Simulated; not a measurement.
# TbOs2PSi, PBE: a self-consistent calculation at fixed positions

Program: an electronic-structure code (development build), plane waves with its own PAW datasets. The cell is a crystal's, with a point defect. It was generated, and needn't be a real material.

## Input

Lengths are in Å, energies in eV and positions fractional. Keys for the starting density, mixing and convergence are left out.

```yaml
crystal:
  lattice:
    - [0.08856, 4.360962, -0.020689]
    - [4.30197, 0.08856, 0.035923]
    - [2.154044, 2.248501, -4.951852]
  atoms:
    - { symbol: Tb, position: [0.993804, 0.986983, 0.082523] }
    - { symbol: Os, position: [0.752075, 0.249422, 0.468123] }
    - { symbol: Os, position: [0.275616, 0.800289, 0.496772] }
    - { symbol: P, position: [0.349607, 0.350057, 0.283713] }
    - { symbol: Si, position: [0.666216, 0.653696, 0.792482] }
kpoints:
  mp_grid: { grid: [5, 5, 4], shift: [0.5, 0.0, 0.0] }
magnetization:
  spin_polarized: false
scf:
  occupations: { method: fermi_dirac }
  lower_state_search: "off"
hamiltonian:
  pseudopotentials: { kind: paw }
  xc: pbe
basis:
  ecutwfc: 420
```

## Result

- Free energy: -34100.9355 eV per cell, -6820.1871 eV per atom (its zero depends on the PAW datasets)
- Energy extrapolated to zero smearing: -34100.5178 eV per cell
- Valence electrons: 60
- k-points at the start of the run: 51
- Spin: not polarised

Electrons near each atom are the smooth valence density's integral over a sphere (radii in Å: Tb 1.40, Os 1.40, P 1.39, Si 1.40). The spheres may overlap, only waves up to 11 Å⁻¹ are summed, and the values aren't ionic charges.

| Atom | Electrons |
|---|---|
| Tb 1 | 16.94 |
| Os 2 | 14.98 |
| Os 3 | 14.98 |
| P 4 | 5.33 |
| Si 5 | 3.40 |

Long-wave Fourier components of the smooth valence density, as its integral over the cell times exp(-iG·r), in electrons:

| h k l | d, Å | Re | Im |
|---|---|---|---|
| 0 0 1 | 4.959 | -12.2 | -11.4 |
| 1 0 1 | 4.005 | 12.5 | -4.85 |
| 1 0 0 | 3.975 | 9.69 | 0.13 |
| 0 1 0 | 3.969 | 14.8 | -0.07 |
| 0 1 1 | 3.920 | 3.25 | -4.24 |
| 1 1 1 | 3.125 | -3.99 | -2.86 |
| 1 -1 0 | 3.000 | -3.69 | -1.86 |
| 1 1 0 | 2.650 | 24.6 | -1.83 |
| 1 0 2 | 2.647 | 2.84 | -9.37 |
| 0 1 -1 | 2.642 | 9.10 | 6.22 |
| 1 1 2 | 2.638 | 21.1 | -9.44 |
| 1 0 -1 | 2.621 | 10.1 | 5.46 |
| 0 1 2 | 2.599 | 12.2 | -8.04 |
| 1 -1 1 | 2.588 | 23.6 | -3.27 |

This state isn't known to be the ground state.
